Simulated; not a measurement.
# Rb2Ag6Au4, a composed functional: a self-consistent calculation at fixed positions

Program: an electronic-structure code (development build), plane waves with its own PAW datasets. The cell is a known structure type with other elements put in, at an estimated volume. It was generated, and needn't be a real material.

## Input

Lengths are in Å, energies in eV and positions fractional. Keys for the starting density, mixing and convergence are left out.

```yaml
crystal:
  lattice:
    - [0.0, 4.28957, 0.0]
    - [8.085563, -2.144785, 0.0]
    - [3.378145, 0.0, -8.111479]
  atoms:
    - { symbol: Rb, position: [0.1369, 0.2738, 0.9542] }
    - { symbol: Rb, position: [0.8631, 0.7262, 0.0458] }
    - { symbol: Ag, position: [0.5903, 0.1806, 0.3615] }
    - { symbol: Ag, position: [0.4097, 0.8194, 0.6385] }
    - { symbol: Au, position: [0.522, 0.044, 0.7704] }
    - { symbol: Au, position: [0.478, 0.956, 0.2296] }
    - { symbol: Ag, position: [0.0566, 0.1132, 0.6005] }
    - { symbol: Ag, position: [0.9434, 0.8868, 0.3995] }
    - { symbol: Au, position: [0.1945, 0.389, 0.3152] }
    - { symbol: Au, position: [0.8055, 0.611, 0.6848] }
    - { symbol: Ag, position: [0.6891, 0.3782, 0.5585] }
    - { symbol: Ag, position: [0.3109, 0.6218, 0.4415] }
kpoints:
  mp_grid: { grid: [5, 3, 3], shift: [0.5, 0.0, 0.0] }
magnetization:
  spin_polarized: false
scf:
  occupations: { method: fermi_dirac, width: 0.0979 }
  lower_state_search: "off"
hamiltonian:
  pseudopotentials: { kind: paw }
  xc: { exchange: { pbe: 0.27, slater: 0.73 }, correlation: pbesol }
basis:
  ecutwfc: 420
```

## Result

- Free energy: -102686.4342 eV per cell, -8557.2029 eV per atom (its zero depends on the PAW datasets)
- Energy extrapolated to zero smearing: -102686.3648 eV per cell
- Valence electrons: 208
- k-points at the start of the run: 23
- Spin: not polarised

Electrons near each atom are the smooth valence density's integral over a sphere (radii in Å: Rb 1.40, Ag 1.40, Au 1.40). The spheres may overlap, only waves up to 11 Å⁻¹ are summed, and the values aren't ionic charges.

| Atom | Electrons |
|---|---|
| Rb 1 | 7.44 |
| Rb 2 | 7.44 |
| Ag 3 | 18.21 |
| Ag 4 | 18.21 |
| Au 5 | 17.97 |
| Au 6 | 17.97 |
| Ag 7 | 18.23 |
| Ag 8 | 18.23 |
| Au 9 | 17.91 |
| Au 10 | 17.91 |
| Ag 11 | 18.18 |
| Ag 12 | 18.18 |

Long-wave Fourier components of the smooth valence density, as its integral over the cell times exp(-iG·r), in electrons:

| h k l | d, Å | Re | Im |
|---|---|---|---|
| 0 0 1 | 8.111 | -79.7 | 0.00 |
| 0 1 0 | 7.464 | 20.7 | 0.00 |
| 0 1 1 | 6.993 | -3.49 | 0.00 |
| 0 1 -1 | 4.670 | 13.0 | 0.00 |
| 0 1 2 | 4.330 | -8.72 | 0.00 |
| 1 0 0 | 4.123 | -19.8 | 0.00 |
| 1 -1 0 | 4.123 | -19.8 | 0.00 |
| 0 0 2 | 4.056 | -12.1 | 0.00 |
| 0 2 1 | 4.029 | 27.7 | 0.00 |
| 1 0 1 | 3.844 | -14.0 | 0.00 |
| 1 -1 -1 | 3.844 | -14.0 | 0.00 |
| 0 2 0 | 3.732 | 5.07 | 0.00 |
| 1 0 -1 | 3.527 | 19.5 | 0.00 |
| 1 -1 1 | 3.527 | 19.5 | 0.00 |

This state isn't known to be the ground state.
